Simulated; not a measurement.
# NdC, PBE: a self-consistent calculation at fixed positions

Program: an electronic-structure code (development build), plane waves with its own PAW datasets. The cell is a known structure type with other elements put in, then strained and with its atoms displaced. It was generated, and needn't be a real material.

## Input

Lengths are in Å, energies in eV and positions fractional. Keys for the starting density, mixing and convergence are left out.

```yaml
crystal:
  lattice:
    - [3.386064, -0.047055, 0.072079]
    - [-1.733783, 3.000063, -0.024744]
    - [0.070498, 0.012757, 3.219547]
  atoms:
    - { symbol: Nd, position: [0.004312, 0.999786, 0.002589] }
    - { symbol: C, position: [0.660485, 0.336545, 0.50829] }
kpoints:
  mp_grid: { grid: [6, 6, 6], shift: [0.0, 0.5, 0.5] }
magnetization:
  spin_polarized: false
scf:
  occupations: { method: fermi_dirac }
  lower_state_search: "off"
hamiltonian:
  pseudopotentials: { kind: paw }
  xc: pbe
basis:
  ecutwfc: 420
```

## Result

- Free energy: -7580.1295 eV per cell, -3790.0648 eV per atom (its zero depends on the PAW datasets)
- Energy extrapolated to zero smearing: -7579.9254 eV per cell
- Valence electrons: 18
- k-points at the start of the run: 108
- Spin: not polarised

Electrons near each atom are the smooth valence density's integral over a sphere (radii in Å: Nd 1.40, C 1.06). The spheres may overlap, only waves up to 11 Å⁻¹ are summed, and the values aren't ionic charges.

| Atom | Electrons |
|---|---|
| Nd 1 | 11.77 |
| C 2 | 3.61 |

Long-wave Fourier components of the smooth valence density, as its integral over the cell times exp(-iG·r), in electrons:

| h k l | d, Å | Re | Im |
|---|---|---|---|
| 0 0 1 | 3.217 | 4.47 | 0.03 |
| 1 -1 0 | 2.977 | 5.41 | -2.40 |
| 0 1 0 | 2.976 | 5.23 | -2.10 |
| 1 0 0 | 2.906 | 5.02 | 1.85 |
| 1 -1 1 | 2.223 | 4.73 | 1.05 |
| 1 0 1 | 2.203 | 4.64 | -1.36 |
| 0 1 1 | 2.194 | 4.70 | 1.06 |
| 0 1 -1 | 2.175 | 4.48 | 1.23 |
| 1 -1 -1 | 2.149 | 4.27 | 1.13 |
| 1 0 -1 | 2.114 | 4.35 | -1.01 |
| 1 -2 0 | 1.732 | 2.68 | 0.00 |
| 2 -1 0 | 1.691 | 2.43 | -0.02 |
| 1 1 0 | 1.691 | 2.43 | -0.03 |
| 0 0 2 | 1.609 | 1.92 | -0.10 |

This state isn't known to be the ground state.
